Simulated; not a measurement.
# PdMn, a composed functional: a self-consistent calculation at fixed positions

Program: an electronic-structure code (development build), plane waves with its own PAW datasets. The cell matches entry 1522069 of the Crystallography Open Database, at 1.552 times its volume per atom.

## Input

Lengths are in Å, energies in eV and positions fractional. Keys for the starting density, mixing and convergence are left out.

```yaml
crystal:
  lattice:
    - [3.164008, 0.0, 0.0]
    - [0.0, 3.164008, 0.0]
    - [0.0, 0.0, 3.164008]
  atoms:
    - { symbol: Pd, position: [0.5, 0.5, 0.5] }
    - { symbol: Mn, position: [0.0, 0.0, 0.0] }
kpoints:
  mp_grid: { grid: [6, 6, 6], shift: [0.0, 0.0, 0.0] }
magnetization:
  spin_polarized: false
scf:
  occupations: { method: fermi_dirac }
  lower_state_search: "off"
hamiltonian:
  pseudopotentials: { kind: paw }
  xc:
    exchange: { pbe: { weight: 1.0, kappa: 0.978, mu: 0.1712 } }
    correlation: lyp
basis:
  ecutwfc: 420
```

## Result

- Free energy: -10816.7583 eV per cell, -5408.3792 eV per atom (its zero depends on the PAW datasets)
- Energy extrapolated to zero smearing: -10816.6541 eV per cell
- Valence electrons: 33
- k-points at the start of the run: 20
- Spin: not polarised

Electrons near each atom are the smooth valence density's integral over a sphere (radii in Å: Pd 1.40, Mn 1.40). The spheres may overlap, only waves up to 11 Å⁻¹ are summed, and the values aren't ionic charges.

| Atom | Electrons |
|---|---|
| Pd 1 | 17.24 |
| Mn 2 | 14.22 |

Long-wave Fourier components of the smooth valence density, as its integral over the cell times exp(-iG·r), in electrons:

| h k l | d, Å | Re | Im |
|---|---|---|---|
| 0 0 1 | 3.164 | -1.41 | 0.00 |
| 0 1 0 | 3.164 | -1.41 | 0.00 |
| 1 0 0 | 3.164 | -1.41 | 0.00 |
| 0 1 1 | 2.237 | 16.9 | 0.00 |
| 0 1 -1 | 2.237 | 16.9 | 0.00 |
| 1 0 1 | 2.237 | 16.9 | 0.00 |
| 1 0 -1 | 2.237 | 16.9 | 0.00 |
| 1 1 0 | 2.237 | 16.9 | 0.00 |
| 1 -1 0 | 2.237 | 16.9 | 0.00 |
| 1 1 1 | 1.827 | 0.44 | 0.00 |
| 1 1 -1 | 1.827 | 0.44 | 0.00 |
| 1 -1 1 | 1.827 | 0.44 | 0.00 |
| 1 -1 -1 | 1.827 | 0.44 | 0.00 |
| 0 0 2 | 1.582 | 10.5 | 0.00 |

This state isn't known to be the ground state.
